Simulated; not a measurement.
# PbDyAu, PBE: a self-consistent calculation at fixed positions

Program: an electronic-structure code (development build), plane waves with its own PAW datasets. The cell is a slab in vacuum. It was generated, and needn't be a real material.

## Input

Lengths are in Å, energies in eV and positions fractional. Keys for the starting density, mixing and convergence are left out.

```yaml
crystal:
  lattice:
    - [6.565041, 0.0, 0.0]
    - [0.031263, -4.613593, 0.0]
    - [0.0, 0.0, 13.300549]
  atoms:
    - { symbol: Pb, position: [0.287248, 0.280473, 0.08992] }
    - { symbol: Dy, position: [0.764486, 0.274979, 0.083073] }
    - { symbol: Au, position: [0.499818, 0.69646, 0.098984] }
kpoints:
  mp_grid: { grid: [3, 4, 1], shift: [0.5, 0.5, 0.0] }
magnetization:
  spin_polarized: false
scf:
  occupations: { method: fermi_dirac }
  lower_state_search: "off"
hamiltonian:
  pseudopotentials: { kind: paw }
  xc: pbe
basis:
  ecutwfc: 420
```

## Result

- Free energy: -35655.6515 eV per cell, -11885.2172 eV per atom (its zero depends on the PAW datasets)
- Energy extrapolated to zero smearing: -35655.2200 eV per cell
- Valence electrons: 53
- k-points at the start of the run: 6
- Spin: not polarised

Electrons near each atom are the smooth valence density's integral over a sphere (radii in Å: Pb 1.40, Dy 1.40, Au 1.40). The spheres may overlap, only waves up to 11 Å⁻¹ are summed, and the values aren't ionic charges.

| Atom | Electrons |
|---|---|
| Pb 1 | 12.21 |
| Dy 2 | 17.92 |
| Au 3 | 18.05 |

Long-wave Fourier components of the smooth valence density, as the integral over the cell of the density times exp(-iG·r), in electrons:

| h k l | d, Å | Re | Im |
|---|---|---|---|
| 0 0 1 | 13.300 | 43.2 | -27.7 |
| 0 0 2 | 6.650 | 19.6 | -42.5 |
| 1 0 0 | 6.565 | -18.5 | 5.65 |
| 1 0 1 | 5.887 | -12.1 | 15.6 |
| 1 0 -1 | 5.887 | -17.0 | -5.25 |
| 1 0 2 | 4.672 | -0.65 | 19.2 |
| 1 0 -2 | 4.672 | -9.87 | -11.9 |
| 0 1 0 | 4.614 | -9.54 | -11.3 |
| 0 0 3 | 4.434 | -5.55 | -40.4 |
| 0 1 1 | 4.359 | -12.5 | -5.02 |
| 0 1 -1 | 4.359 | -3.04 | -15.3 |
| 0 1 2 | 3.791 | -11.7 | 1.01 |
| 0 1 -2 | 3.791 | 4.94 | -14.9 |
| 1 1 0 | 3.787 | 10.3 | -12.9 |

This state isn't known to be the ground state. Spin polarisation was switched off, and a magnetic state may lie much lower.
